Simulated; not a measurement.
# SrSn2Ag2Co5Nd, PBE: a self-consistent calculation at fixed positions

Program: an electronic-structure code (development build), plane waves with its own PAW datasets. The cell is a stack of two films. It was generated, and needn't be a real material.

## Input

Lengths are in Å, energies in eV and positions fractional. Keys for the starting density, mixing and convergence are left out.

```yaml
crystal:
  lattice:
    - [6.77484, 0.023335, -0.034235]
    - [-1.867818, -4.58287, 0.025815]
    - [-0.042116, -0.029544, 8.307183]
  atoms:
    - { symbol: Sr, position: [0.350726, 0.740987, 0.348607] }
    - { symbol: Sn, position: [0.723546, 0.393918, 0.172521] }
    - { symbol: Sn, position: [0.309931, 0.183381, 0.051491] }
    - { symbol: Ag, position: [0.808064, 0.445002, 0.491724] }
    - { symbol: Ag, position: [0.965207, 0.002628, 0.238902] }
    - { symbol: Co, position: [0.431535, 0.654382, 0.688486] }
    - { symbol: Co, position: [0.261788, 0.096196, 0.793326] }
    - { symbol: Co, position: [0.848205, 0.879373, 0.760053] }
    - { symbol: Co, position: [0.590274, 0.985482, 0.9423] }
    - { symbol: Co, position: [0.609605, 0.512336, 0.92681] }
    - { symbol: Nd, position: [0.033396, 0.443687, 0.881063] }
kpoints:
  mp_grid: { grid: [3, 4, 2], shift: [0.0, 0.5, 0.5] }
magnetization:
  spin_polarized: false
scf:
  occupations: { method: fermi_dirac }
  lower_state_search: "off"
hamiltonian:
  pseudopotentials: { kind: paw }
  xc: pbe
basis:
  ecutwfc: 420
```

## Result

- Free energy: -63727.8031 eV per cell, -5793.4366 eV per atom (its zero depends on the PAW datasets)
- Energy extrapolated to zero smearing: -63727.2759 eV per cell
- Valence electrons: 175
- k-points at the start of the run: 12
- Spin: not polarised

Electrons near each atom are the smooth valence density's integral over a sphere (radii in Å: Sr 1.40, Sn 1.40, Ag 1.40, Co 1.39, Nd 1.40). The spheres may overlap, only waves up to 11 Å⁻¹ are summed, and the values aren't ionic charges.

| Atom | Electrons |
|---|---|
| Sr 1 | 7.99 |
| Sn 2 | 12.48 |
| Sn 3 | 12.79 |
| Ag 4 | 17.89 |
| Ag 5 | 17.99 |
| Co 6 | 16.27 |
| Co 7 | 16.67 |
| Co 8 | 16.40 |
| Co 9 | 16.56 |
| Co 10 | 17.04 |
| Nd 11 | 11.60 |

Long-wave Fourier components of the smooth valence density, as its integral over the cell times exp(-iG·r), in electrons:

| h k l | d, Å | Re | Im |
|---|---|---|---|
| 0 0 1 | 8.307 | 34.7 | 27.1 |
| 1 0 0 | 6.265 | -8.92 | 20.7 |
| 1 0 -1 | 5.018 | -25.1 | 15.1 |
| 1 0 1 | 4.986 | -8.14 | -20.2 |
| 1 -1 0 | 4.628 | 19.1 | -10.8 |
| 0 1 0 | 4.576 | 1.95 | -2.39 |
| 0 0 2 | 4.153 | -16.1 | 20.0 |
| 1 -1 -1 | 4.064 | 25.1 | -16.9 |
| 1 -1 1 | 4.022 | 3.68 | 5.33 |
| 0 1 1 | 4.020 | 1.14 | -17.1 |
| 0 1 -1 | 3.996 | 32.4 | -15.1 |
| 1 0 -2 | 3.472 | -18.7 | 15.0 |
| 1 0 2 | 3.451 | -24.5 | 14.3 |
| 2 -1 0 | 3.218 | 16.2 | -12.1 |

This state isn't known to be the ground state.
